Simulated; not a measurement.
# Cu2O6C2H4, PBE: a self-consistent calculation at fixed positions

Program: an electronic-structure code (development build), plane waves with its own PAW datasets. The cell is disordered. It was generated, and needn't be a real material.

## Input

Lengths are in Å, energies in eV and positions fractional. Keys for the starting density, mixing and convergence are left out.

```yaml
crystal:
  lattice:
    - [5.575213, 0.302394, -0.78403]
    - [-1.366023, 4.618948, -0.197119]
    - [0.671992, -0.513249, 5.691746]
  atoms:
    - { symbol: Cu, position: [0.668369, 0.665471, 0.799036] }
    - { symbol: Cu, position: [0.885497, 0.173576, 0.554474] }
    - { symbol: O, position: [0.320149, 0.282887, 0.252558] }
    - { symbol: O, position: [0.303929, 0.9447, 0.430754] }
    - { symbol: O, position: [0.347858, 0.916056, 0.009115] }
    - { symbol: O, position: [0.669659, 0.437931, 0.174744] }
    - { symbol: O, position: [0.272436, 0.562887, 0.547936] }
    - { symbol: O, position: [0.9608, 0.665382, 0.401529] }
    - { symbol: C, position: [0.225524, 0.443012, 0.94159] }
    - { symbol: C, position: [0.996984, 0.966213, 0.127652] }
    - { symbol: H, position: [0.503706, 0.785423, 0.235678] }
    - { symbol: H, position: [0.523772, 0.188919, 0.857101] }
    - { symbol: H, position: [0.340004, 0.239336, 0.674758] }
    - { symbol: H, position: [0.124758, 0.02932, 0.83401] }
kpoints:
  mp_grid: { grid: [4, 4, 3], shift: [0.0, 0.5, 0.5] }
magnetization:
  spin_polarized: false
scf:
  occupations: { method: fermi_dirac }
  lower_state_search: "off"
hamiltonian:
  pseudopotentials: { kind: paw }
  xc: pbe
basis:
  ecutwfc: 420
```

## Result

- Free energy: -17180.2338 eV per cell, -1227.1596 eV per atom (its zero depends on the PAW datasets)
- Energy extrapolated to zero smearing: -17180.1096 eV per cell
- Valence electrons: 86
- k-points at the start of the run: 24
- Spin: not polarised

Electrons near each atom are the smooth valence density's integral over a sphere (radii in Å: Cu 1.40, O 0.95, C 1.06, H 0.66). The spheres may overlap, only waves up to 11 Å⁻¹ are summed, and the values aren't ionic charges.

| Atom | Electrons |
|---|---|
| Cu 1 | 17.85 |
| Cu 2 | 17.82 |
| O 3 | 5.18 |
| O 4 | 5.23 |
| O 5 | 5.29 |
| O 6 | 5.21 |
| O 7 | 5.23 |
| O 8 | 5.20 |
| C 9 | 2.93 |
| C 10 | 2.90 |
| H 11 | 0.36 |
| H 12 | 0.42 |
| H 13 | 0.44 |
| H 14 | 0.45 |

Long-wave Fourier components of the smooth valence density, as its integral over the cell times exp(-iG·r), in electrons:

| h k l | d, Å | Re | Im |
|---|---|---|---|
| 0 0 1 | 5.669 | -11.9 | 7.94 |
| 1 0 0 | 5.484 | 1.43 | 8.36 |
| 0 1 0 | 4.631 | -3.39 | 2.15 |
| 1 0 -1 | 4.076 | -1.71 | 0.82 |
| 1 -1 0 | 4.025 | 11.2 | 4.71 |
| 0 1 -1 | 3.927 | 4.41 | 16.1 |
| 1 0 1 | 3.820 | -32.3 | -4.92 |
| 1 -1 1 | 3.448 | -4.34 | -4.30 |
| 0 1 1 | 3.322 | -14.0 | 7.36 |
| 1 1 0 | 3.194 | 5.80 | -18.0 |
| 1 -1 -1 | 3.138 | 24.6 | -22.9 |
| 1 1 -1 | 2.987 | -24.0 | -3.06 |
| 0 0 2 | 2.834 | 4.67 | 0.08 |
| 2 0 0 | 2.742 | -13.9 | 10.3 |

This state isn't known to be the ground state.
